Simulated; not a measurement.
# S4In2Zn, PBEsol: a self-consistent calculation at fixed positions

Program: an electronic-structure code (development build), plane waves with its own PAW datasets. The cell is a known structure type with other elements put in, at an estimated volume. It was generated, and needn't be a real material.

## Input

Lengths are in Å, energies in eV and positions fractional. Keys for the starting density, mixing and convergence are left out.

```yaml
crystal:
  lattice:
    - [0.0, 5.49063, 0.0]
    - [5.49063, 0.0, 0.0]
    - [2.745315, 2.745315, -5.489668]
  atoms:
    - { symbol: S, position: [0.35, 0.39, 0.74] }
    - { symbol: S, position: [0.61, 0.09, 0.26] }
    - { symbol: S, position: [0.91, 0.87, 0.74] }
    - { symbol: S, position: [0.13, 0.65, 0.26] }
    - { symbol: In, position: [0.75, 0.25, 0.5] }
    - { symbol: Zn, position: [0.0, 0.0, 0.0] }
    - { symbol: In, position: [0.5, 0.5, 0.0] }
kpoints:
  mp_grid: { grid: [4, 4, 4], shift: [0.0, 0.0, 0.0] }
magnetization:
  spin_polarized: false
scf:
  occupations: { method: fermi_dirac }
  lower_state_search: "off"
hamiltonian:
  pseudopotentials: { kind: paw }
  xc: pbesol
basis:
  ecutwfc: 420
```

## Result

- Free energy: -17875.7487 eV per cell, -2553.6784 eV per atom (its zero depends on the PAW datasets)
- Energy extrapolated to zero smearing: -17875.7486 eV per cell
- Valence electrons: 62
- k-points at the start of the run: 14
- Spin: not polarised

Electrons near each atom are the smooth valence density's integral over a sphere (radii in Å: S 1.32, In 1.40, Zn 1.40). The spheres may overlap, only waves up to 11 Å⁻¹ are summed, and the values aren't ionic charges.

| Atom | Electrons |
|---|---|
| S 1 | 5.33 |
| S 2 | 5.33 |
| S 3 | 5.33 |
| S 4 | 5.33 |
| In 5 | 11.56 |
| Zn 6 | 11.44 |
| In 7 | 11.56 |

Long-wave Fourier components of the smooth valence density, as the integral over the cell of the density times exp(-iG·r), in electrons:

| h k l | d, Å | Re | Im |
|---|---|---|---|
| 0 0 1 | 5.490 | 9.31 | 0.00 |
| 0 1 0 | 4.911 | 0.80 | -8.51 |
| 0 1 1 | 4.911 | 0.80 | 8.51 |
| 1 0 0 | 4.911 | 0.80 | 8.51 |
| 1 0 1 | 4.911 | 0.80 | -8.51 |
| 1 1 1 | 3.882 | 9.17 | 0.00 |
| 1 -1 0 | 3.882 | 9.17 | 0.00 |
| 1 1 0 | 3.170 | 24.4 | 11.3 |
| 1 1 2 | 3.170 | 24.4 | -11.3 |
| 1 -1 1 | 3.170 | 24.4 | 11.3 |
| 1 -1 -1 | 3.170 | 24.4 | -11.3 |
| 0 1 2 | 3.045 | 0.37 | -8.33 |
| 0 1 -1 | 3.045 | 0.37 | 8.33 |
| 1 0 2 | 3.045 | 0.37 | 8.33 |

This state isn't known to be the ground state.
